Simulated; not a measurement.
# Y2BaNiO5, HSE06: a self-consistent calculation at fixed positions

Program: an electronic-structure code (development build), plane waves with its own PAW datasets. The cell matches entry 1001501 of the Crystallography Open Database, at 1.039 times its volume per atom.

## Input

Lengths are in Å, energies in eV and positions fractional. Keys for the starting density, mixing and convergence are left out.

```yaml
crystal:
  lattice:
    - [0.0, 5.835564, 0.0]
    - [3.808004, 0.0, 0.0]
    - [1.904002, 2.917782, -5.741883]
  atoms:
    - { symbol: "Y", position: [0.7022, 0.2022, 0.5956] }
    - { symbol: "Y", position: [0.2978, 0.7978, 0.4044] }
    - { symbol: Ba, position: [0.0, 0.0, 0.0] }
    - { symbol: Ni, position: [0.5, 0.5, 0.0] }
    - { symbol: O, position: [0.1103, 0.3504, 0.2992] }
    - { symbol: O, position: [0.5905, 0.3504, 0.2992] }
    - { symbol: O, position: [0.8897, 0.6496, 0.7008] }
    - { symbol: O, position: [0.4095, 0.6496, 0.7008] }
    - { symbol: O, position: [0.5, 0.0, 0.0] }
kpoints:
  mp_grid: { grid: [2, 3, 2], shift: [0, 0, 0] }
magnetization:
  spin_polarized: false
scf:
  occupations: { method: fermi_dirac }
hamiltonian:
  pseudopotentials: { kind: paw }
  xc: hse06
basis:
  ecutwfc: 420
```

## Result

The hybrid ran on the mesh above. Its free energy and density were then corrected to a 4×5×3 mesh, by adding the change that a PBE run showed between the two meshes.

- Free energy: -22342.4188 eV per cell, -2482.4910 eV per atom (its zero depends on the PAW datasets)
- Valence electrons: 80
- k-points at the start of the run: 6
- Spin: not polarised

Electrons near each atom are the smooth valence density's integral over a sphere (radii in Å: Y 1.40, Ba 1.40, Ni 1.38, O 0.95). The spheres may overlap, only waves up to 11 Å⁻¹ are summed, and the values aren't ionic charges.

| Atom | Electrons |
|---|---|
| Y 1 | 8.92 |
| Y 2 | 8.92 |
| Ba 3 | 7.33 |
| Ni 4 | 17.84 |
| O 5 | 5.69 |
| O 6 | 5.69 |
| O 7 | 5.69 |
| O 8 | 5.69 |
| O 9 | 5.80 |

Long-wave Fourier components of the smooth valence density, as its integral over the cell times exp(-iG·r), in electrons:

| h k l | d, Å | Re | Im |
|---|---|---|---|
| 0 0 1 | 5.742 | 8.14 | 0.00 |
| 1 0 0 | 5.202 | -20.7 | 0.00 |
| 1 0 1 | 5.202 | -20.7 | 0.00 |
| 0 1 0 | 3.615 | -13.3 | 0.00 |
| 0 1 1 | 3.615 | -13.3 | 0.00 |
| 1 0 2 | 3.201 | -4.75 | 0.00 |
| 1 0 -1 | 3.201 | -4.75 | 0.00 |
| 1 1 1 | 3.189 | 2.80 | 0.00 |
| 1 -1 0 | 3.189 | 2.80 | 0.00 |
| 2 0 1 | 2.918 | 13.2 | 0.00 |
| 0 0 2 | 2.871 | 9.88 | 0.00 |
| 1 1 0 | 2.788 | 19.4 | 0.00 |
| 1 1 2 | 2.788 | 19.4 | 0.00 |
| 1 -1 1 | 2.788 | 19.4 | 0.00 |

This state isn't known to be the ground state.
